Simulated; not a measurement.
# CoP, r2SCAN +U with spin-orbit coupling: a self-consistent calculation at fixed positions

Program: an electronic-structure code (development build), plane waves with its own PAW datasets. The cell is a known structure type with other elements put in, at an estimated volume. It was generated, and needn't be a real material.

## Input

Lengths are in Å, energies in eV and positions fractional. Keys for the starting density, mixing and convergence are left out.

```yaml
crystal:
  lattice:
    - [0.0, 2.51512587, 2.51512587]
    - [2.51512587, 0.0, 2.51512587]
    - [2.51512587, 2.51512587, 0.0]
  atoms:
    - { symbol: Co, position: [0.0, 0.0, 0.0] }
    - { symbol: P, position: [0.5, 0.5, 0.5] }
kpoints:
  mp_grid: { grid: [6, 6, 6], shift: [0.0, 0.0, 0.0] }
magnetization:
  noncollinear: true
  spin_orbit: true
scf:
  occupations: { method: fermi_dirac }
hamiltonian:
  pseudopotentials: { kind: paw_fr }
  xc: r2scan
  hubbard:
    projectors: all-electron-ortho-atomic
    sites: [{ species: Co, l: d, u: 5.45, j: 0.35 }]
    double_counting: amf
basis:
  ecutwfc: 500
```

## Result

- Free energy: -5889.8307 eV per cell, -2944.9154 eV per atom (its zero depends on the PAW datasets)
- Energy extrapolated to zero smearing: -5889.8204 eV per cell
- Valence electrons: 22
- k-points at the start of the run: 16
- Spin: spinor wavefunctions, with every site's spin moment under 0.01 μB

Electrons near each atom are the smooth valence density's integral over a sphere (radii in Å: Co 1.39, P 1.39). The spheres may overlap, only waves up to 11 Å⁻¹ are summed, and the values aren't ionic charges.

| Atom | Electrons |
|---|---|
| Co 1 | 16.33 |
| P 2 | 4.54 |

Eigenvalues of the Hubbard occupation matrices (spin and orbital together):

- Co 1 3d: 0.40 0.40 0.40 0.40 0.99 0.99 0.99 0.99 0.99 0.99

Long-wave Fourier components of the smooth valence density, as its integral over the cell times exp(-iG·r), in electrons:

| h k l | d, Å | Re | Im |
|---|---|---|---|
| 0 0 1 | 2.904 | 10.6 | 0.00 |
| 0 1 0 | 2.904 | 10.6 | 0.00 |
| 1 0 0 | 2.904 | 10.6 | 0.00 |
| 1 1 1 | 2.904 | 10.6 | 0.00 |
| 0 1 1 | 2.515 | 12.3 | 0.00 |
| 1 0 1 | 2.515 | 12.3 | 0.00 |
| 1 1 0 | 2.515 | 12.3 | 0.00 |
| 0 1 -1 | 1.778 | 8.61 | 0.00 |
| 1 0 -1 | 1.778 | 8.61 | 0.00 |
| 1 1 2 | 1.778 | 8.61 | 0.00 |
| 1 2 1 | 1.778 | 8.61 | 0.00 |
| 1 -1 0 | 1.778 | 8.61 | 0.00 |
| 2 1 1 | 1.778 | 8.61 | 0.00 |
| 0 1 2 | 1.517 | 7.38 | 0.00 |

A later search on this cell and these settings reached a lower state, so the state above isn't the ground state.
